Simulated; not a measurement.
# F3SCs2Ag, PBE0: a self-consistent calculation at fixed positions

Program: an electronic-structure code (development build), plane waves with its own PAW datasets. The cell is a crystal's, with a point defect. It was generated, and needn't be a real material.

## Input

Lengths are in Å, energies in eV and positions fractional. Keys for the starting density, mixing and convergence are left out.

```yaml
crystal:
  lattice:
    - [0.013791, 4.656772, -0.031205]
    - [4.714976, 0.013791, 0.011141]
    - [2.347126, 2.383619, -7.369047]
  atoms:
    - { symbol: F, position: [0.175559, 0.161943, 0.675951] }
    - { symbol: S, position: [0.884558, 0.871132, 0.284106] }
    - { symbol: Cs, position: [0.304748, 0.372494, 0.277484] }
    - { symbol: Cs, position: [0.617633, 0.668863, 0.700711] }
    - { symbol: F, position: [0.48568, 0.978869, 0.006317] }
    - { symbol: F, position: [0.064937, 0.459134, 0.995001] }
    - { symbol: Ag, position: [0.001975, 0.978349, 0.978078] }
kpoints:
  mp_grid: { grid: [2, 2, 1], shift: [0, 0, 0] }
magnetization:
  spin_polarized: false
scf:
  occupations: { method: fermi_dirac }
hamiltonian:
  pseudopotentials: { kind: paw }
  xc: pbe0
total_charge: -1
basis:
  ecutwfc: 420
```

## Result

The hybrid ran on the mesh above. Its free energy and density were then corrected to a 4×4×3 mesh, by adding the change that a PBE run showed between the two meshes.

- Free energy: -22266.1078 eV per cell, -3180.8725 eV per atom (its zero depends on the PAW datasets)
- Valence electrons: 65
- k-points at the start of the run: 4
- Spin: not polarised

Electrons near each atom are the smooth valence density's integral over a sphere (radii in Å: F 0.96, S 1.32, Cs 1.40, Ag 1.40). The spheres may overlap, only waves up to 11 Å⁻¹ are summed, and the values aren't ionic charges.

| Atom | Electrons |
|---|---|
| F 1 | 6.71 |
| S 2 | 5.45 |
| Cs 3 | 6.79 |
| Cs 4 | 6.74 |
| F 5 | 6.69 |
| F 6 | 6.73 |
| Ag 7 | 18.07 |

Long-wave Fourier components of the smooth valence density, as its integral over the cell times exp(-iG·r), in electrons:

| h k l | d, Å | Re | Im |
|---|---|---|---|
| 0 0 1 | 7.359 | 23.4 | 2.74 |
| 0 1 0 | 4.496 | 15.6 | -0.23 |
| 0 1 1 | 4.484 | 14.2 | 5.31 |
| 1 0 1 | 4.457 | 14.1 | -1.47 |
| 1 0 0 | 4.423 | 15.4 | -7.64 |
| 0 0 2 | 3.679 | 11.4 | -0.44 |
| 0 1 -1 | 3.408 | 11.8 | -0.51 |
| 1 0 2 | 3.400 | 10.1 | 3.98 |
| 0 1 2 | 3.391 | 10.6 | 3.26 |
| 1 0 -1 | 3.355 | 11.2 | -2.21 |
| 1 1 1 | 3.323 | 17.5 | 3.18 |
| 1 -1 0 | 3.303 | 18.5 | 3.71 |
| 1 1 2 | 3.035 | -3.58 | 7.22 |
| 1 -1 1 | 3.028 | -1.38 | 5.78 |

This state isn't known to be the ground state.
